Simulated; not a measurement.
# Y4Te4, PBE: a self-consistent calculation at fixed positions

Program: an electronic-structure code (development build), plane waves with its own PAW datasets. The cell is strained, with displaced atoms. It was generated, and needn't be a real material.

## Input

Lengths are in Å, energies in eV and positions fractional. Keys for the starting density, mixing and convergence are left out.

```yaml
crystal:
  lattice:
    - [-3.045346, 6.181742, 3.08852]
    - [3.012379, -3.170265, 6.302861]
    - [2.959445, 3.061803, -0.027764]
  atoms:
    - { symbol: "Y", position: [0.246909, 0.377134, 0.864803] }
    - { symbol: "Y", position: [0.262512, 0.869901, 0.34962] }
    - { symbol: "Y", position: [0.741725, 0.128094, 0.630597] }
    - { symbol: "Y", position: [0.731501, 0.62736, 0.161381] }
    - { symbol: Te, position: [0.998777, 0.007174, 0.995271] }
    - { symbol: Te, position: [0.99817, 0.498359, 0.502797] }
    - { symbol: Te, position: [0.492514, 0.747176, 0.7862] }
    - { symbol: Te, position: [0.499662, 0.248683, 0.238907] }
kpoints:
  mp_grid: { grid: [3, 3, 5], shift: [0.0, 0.5, 0.5] }
magnetization:
  spin_polarized: false
scf:
  occupations: { method: gaussian, width: 0.0327 }
  lower_state_search: "off"
hamiltonian:
  pseudopotentials: { kind: paw }
  xc: pbe
basis:
  ecutwfc: 420
```

## Result

- Free energy: -43324.6225 eV per cell, -5415.5778 eV per atom (its zero depends on the PAW datasets)
- Energy extrapolated to zero smearing: -43324.6202 eV per cell
- Valence electrons: 108
- k-points at the start of the run: 23
- Spin: not polarised

Electrons near each atom are the smooth valence density's integral over a sphere (radii in Å: Y 1.40, Te 1.40). The spheres may overlap, only waves up to 11 Å⁻¹ are summed, and the values aren't ionic charges.

| Atom | Electrons |
|---|---|
| Y 1 | 8.90 |
| Y 2 | 8.92 |
| Y 3 | 8.90 |
| Y 4 | 8.88 |
| Te 5 | 14.26 |
| Te 6 | 14.28 |
| Te 7 | 14.35 |
| Te 8 | 14.31 |

Long-wave Fourier components of the smooth valence density, as its integral over the cell times exp(-iG·r), in electrons:

| h k l | d, Å | Re | Im |
|---|---|---|---|
| 0 1 0 | 7.570 | -0.49 | -0.54 |
| 1 0 0 | 7.098 | -2.13 | -0.48 |
| 1 -1 0 | 5.646 | -1.01 | 2.00 |
| 1 1 0 | 4.810 | 0.81 | -1.38 |
| 1 0 1 | 4.099 | -2.35 | 0.01 |
| 0 0 1 | 4.054 | 2.91 | -0.97 |
| 0 2 0 | 3.785 | -0.72 | -1.37 |
| 1 -1 1 | 3.717 | -1.13 | 2.23 |
| 0 1 1 | 3.605 | 3.74 | 1.09 |
| 1 -2 0 | 3.585 | 18.4 | 0.05 |
| 2 0 0 | 3.549 | 18.5 | 0.12 |
| 0 1 -1 | 3.543 | 18.0 | 1.31 |
| 1 1 1 | 3.502 | 18.0 | -1.25 |
| 2 -1 0 | 3.430 | 1.32 | 1.93 |

This state isn't known to be the ground state.
